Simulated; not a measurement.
# FeInF3, a composed functional: a self-consistent calculation at fixed positions

Program: an electronic-structure code (development build), plane waves with its own PAW datasets. The cell is a known structure type with other elements put in, then strained and with its atoms displaced. It was generated, and needn't be a real material.

## Input

Lengths are in Å, energies in eV and positions fractional. Keys for the starting density, mixing and convergence are left out.

```yaml
crystal:
  lattice:
    - [3.923437, 0.000269, -0.001175]
    - [0.000269, 3.919787, 0.003179]
    - [-0.001175, 0.003179, 3.920233]
  atoms:
    - { symbol: Fe, position: [0.985941, 0.985026, 0.985741] }
    - { symbol: In, position: [0.486248, 0.501865, 0.49747] }
    - { symbol: F, position: [0.498765, 0.004965, 0.004442] }
    - { symbol: F, position: [0.989846, 0.507927, 0.003404] }
    - { symbol: F, position: [0.011993, 0.017777, 0.495425] }
kpoints:
  mp_grid: { grid: [5, 5, 5], shift: [0.0, 0.0, 0.0] }
magnetization:
  spin_polarized: false
scf:
  occupations: { method: methfessel_paxton, width: 0.0161 }
  lower_state_search: "off"
hamiltonian:
  pseudopotentials: { kind: paw }
  xc: { exchange: rpw86, correlation: pbe }
basis:
  ecutwfc: 420
```

## Result

- Free energy: -12596.5247 eV per cell, -2519.3049 eV per atom (its zero depends on the PAW datasets)
- Energy extrapolated to zero smearing: -12596.5247 eV per cell
- Valence electrons: 50
- k-points at the start of the run: 63
- Spin: not polarised

Electrons near each atom are the smooth valence density's integral over a sphere (radii in Å: Fe 1.40, In 1.40, F 0.96). The spheres may overlap, only waves up to 11 Å⁻¹ are summed, and the values aren't ionic charges.

| Atom | Electrons |
|---|---|
| Fe 1 | 16.29 |
| In 2 | 11.32 |
| F 3 | 6.75 |
| F 4 | 6.75 |
| F 5 | 6.74 |

Long-wave Fourier components of the smooth valence density, as its integral over the cell times exp(-iG·r), in electrons:

| h k l | d, Å | Re | Im |
|---|---|---|---|
| 1 0 0 | 3.923 | 9.67 | 0.24 |
| 0 0 1 | 3.920 | 9.67 | 0.54 |
| 0 1 0 | 3.920 | 9.63 | 0.76 |
| 0 1 1 | 2.774 | 12.5 | 2.52 |
| 1 0 -1 | 2.774 | 12.7 | 1.28 |
| 1 1 0 | 2.773 | 12.4 | 1.58 |
| 1 -1 0 | 2.773 | 12.7 | 0.01 |
| 1 0 1 | 2.772 | 12.5 | 3.21 |
| 0 1 -1 | 2.770 | 12.7 | 0.72 |
| 1 -1 -1 | 2.265 | -9.68 | -2.33 |
| 1 1 1 | 2.265 | -9.98 | 3.06 |
| 1 1 -1 | 2.263 | -9.62 | 1.36 |
| 1 -1 1 | 2.262 | -9.66 | -0.60 |
| 2 0 0 | 1.962 | 24.3 | 2.21 |

This state isn't known to be the ground state.
